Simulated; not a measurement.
# EuTi2Si2, r2SCAN: a self-consistent calculation at fixed positions

Program: an electronic-structure code (development build), plane waves with its own PAW datasets. The cell is a known structure type with other elements put in, at an estimated volume. It was generated, and needn't be a real material.

## Input

Lengths are in Å, energies in eV and positions fractional. Keys for the starting density, mixing and convergence are left out.

```yaml
crystal:
  lattice:
    - [0.0, 4.14594003, 0.0]
    - [4.14594003, 0.0, 0.0]
    - [2.07296952, 2.07296952, -4.96693377]
  atoms:
    - { symbol: Eu, position: [0.0, 0.0, 0.0] }
    - { symbol: Ti, position: [0.75, 0.25, 0.5] }
    - { symbol: Ti, position: [0.25, 0.75, 0.5] }
    - { symbol: Si, position: [0.368, 0.368, 0.264] }
    - { symbol: Si, position: [0.632, 0.632, 0.736] }
kpoints:
  mp_grid: { grid: [5, 5, 4], shift: [0.0, 0.0, 0.5] }
magnetization:
  spin_polarized: false
scf:
  occupations: { method: methfessel_paxton, width: 0.0776 }
hamiltonian:
  pseudopotentials: { kind: paw }
  xc: r2scan
basis:
  ecutwfc: 500
```

## Result

- Free energy: -15061.4765 eV per cell, -3012.2953 eV per atom (its zero depends on the PAW datasets)
- Energy extrapolated to zero smearing: -15061.4765 eV per cell
- Valence electrons: 49
- k-points at the start of the run: 50 (the crystal's symmetry wasn't imposed)
- Spin: not polarised

Electrons near each atom are the smooth valence density's integral over a sphere (radii in Å: Eu 1.40, Ti 1.40, Si 1.40). The spheres may overlap, only waves up to 11 Å⁻¹ are summed, and the values aren't ionic charges.

| Atom | Electrons |
|---|---|
| Eu 1 | 14.74 |
| Ti 2 | 11.38 |
| Ti 3 | 11.38 |
| Si 4 | 3.90 |
| Si 5 | 3.90 |

Long-wave Fourier components of the smooth valence density, as its integral over the cell times exp(-iG·r), in electrons:

| h k l | d, Å | Re | Im |
|---|---|---|---|
| 0 0 1 | 4.967 | -6.85 | 0.00 |
| 0 1 0 | 3.826 | 9.00 | 0.00 |
| 1 0 0 | 3.826 | 9.00 | 0.00 |
| 0 1 1 | 3.826 | 9.00 | 0.00 |
| 1 0 1 | 3.826 | 9.00 | 0.00 |
| 1 -1 0 | 2.932 | -2.82 | 0.00 |
| 1 1 1 | 2.932 | -2.83 | 0.00 |
| 0 1 -1 | 2.587 | 9.41 | 0.00 |
| 1 0 -1 | 2.587 | 9.40 | 0.00 |
| 0 1 2 | 2.587 | 9.41 | 0.00 |
| 1 0 2 | 2.587 | 9.40 | 0.00 |
| 1 1 0 | 2.525 | 20.3 | 0.00 |
| 1 -1 1 | 2.525 | 20.3 | 0.00 |
| 1 -1 -1 | 2.525 | 20.3 | 0.00 |

This state isn't known to be the ground state.
